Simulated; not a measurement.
# In4Bi2, r2SCAN: a self-consistent calculation at fixed positions

Program: an electronic-structure code (development build), plane waves with its own PAW datasets. The cell matches entry 1527697 of the Crystallography Open Database, at 1.041 times its volume per atom.

## Input

Lengths are in Å, energies in eV and positions fractional. Keys for the starting density, mixing and convergence are left out.

```yaml
crystal:
  lattice:
    - [5.55046959, 0.0, 0.0]
    - [-2.7752348, 4.80685263, 0.0]
    - [0.0, 0.0, 6.62893921]
  atoms:
    - { symbol: In, position: [0.0, 0.0, 0.0] }
    - { symbol: In, position: [0.0, 0.0, 0.5] }
    - { symbol: In, position: [0.3333, 0.6667, 0.75] }
    - { symbol: In, position: [0.6666, 0.3333, 0.25] }
    - { symbol: Bi, position: [0.3333, 0.6667, 0.25] }
    - { symbol: Bi, position: [0.6666, 0.3333, 0.75] }
kpoints:
  mp_grid: { grid: [4, 4, 3], shift: [0.0, 0.0, 0.5] }
magnetization:
  spin_polarized: false
scf:
  occupations: { method: cold, width: 0.0281 }
  lower_state_search: "off"
hamiltonian:
  pseudopotentials: { kind: paw }
  xc: r2scan
basis:
  ecutwfc: 500
```

## Result

- Free energy: -47269.2415 eV per cell, -7878.2069 eV per atom (its zero depends on the PAW datasets)
- Energy extrapolated to zero smearing: -47269.2407 eV per cell
- Valence electrons: 82
- k-points at the start of the run: 14
- Spin: not polarised

Electrons near each atom are the smooth valence density's integral over a sphere (radii in Å: In 1.40, Bi 1.40). The spheres may overlap, only waves up to 11 Å⁻¹ are summed, and the values aren't ionic charges.

| Atom | Electrons |
|---|---|
| In 1 | 11.31 |
| In 2 | 11.31 |
| In 3 | 11.34 |
| In 4 | 11.34 |
| Bi 5 | 12.80 |
| Bi 6 | 12.80 |

Long-wave Fourier components of the smooth valence density, as its integral over the cell times exp(-iG·r), in electrons:

| h k l | d, Å | Re | Im |
|---|---|---|---|
| 0 1 0 | 4.807 | -1.21 | 0.00 |
| 1 0 0 | 4.807 | -1.22 | -0.01 |
| 1 -1 0 | 4.807 | -1.22 | -0.01 |
| 0 1 1 | 3.891 | 1.47 | 0.00 |
| 0 1 -1 | 3.891 | -1.47 | 0.00 |
| 1 0 1 | 3.891 | -1.47 | 0.00 |
| 1 0 -1 | 3.891 | 1.47 | 0.00 |
| 1 -1 1 | 3.891 | 1.47 | 0.00 |
| 1 -1 -1 | 3.891 | -1.47 | 0.00 |
| 0 0 2 | 3.314 | -17.4 | 0.00 |
| 1 1 0 | 2.775 | 42.5 | 0.01 |
| 1 -2 0 | 2.775 | 42.5 | 0.01 |
| 2 -1 0 | 2.775 | 42.5 | 0.02 |
| 0 1 2 | 2.729 | 27.7 | 0.00 |

This state isn't known to be the ground state.
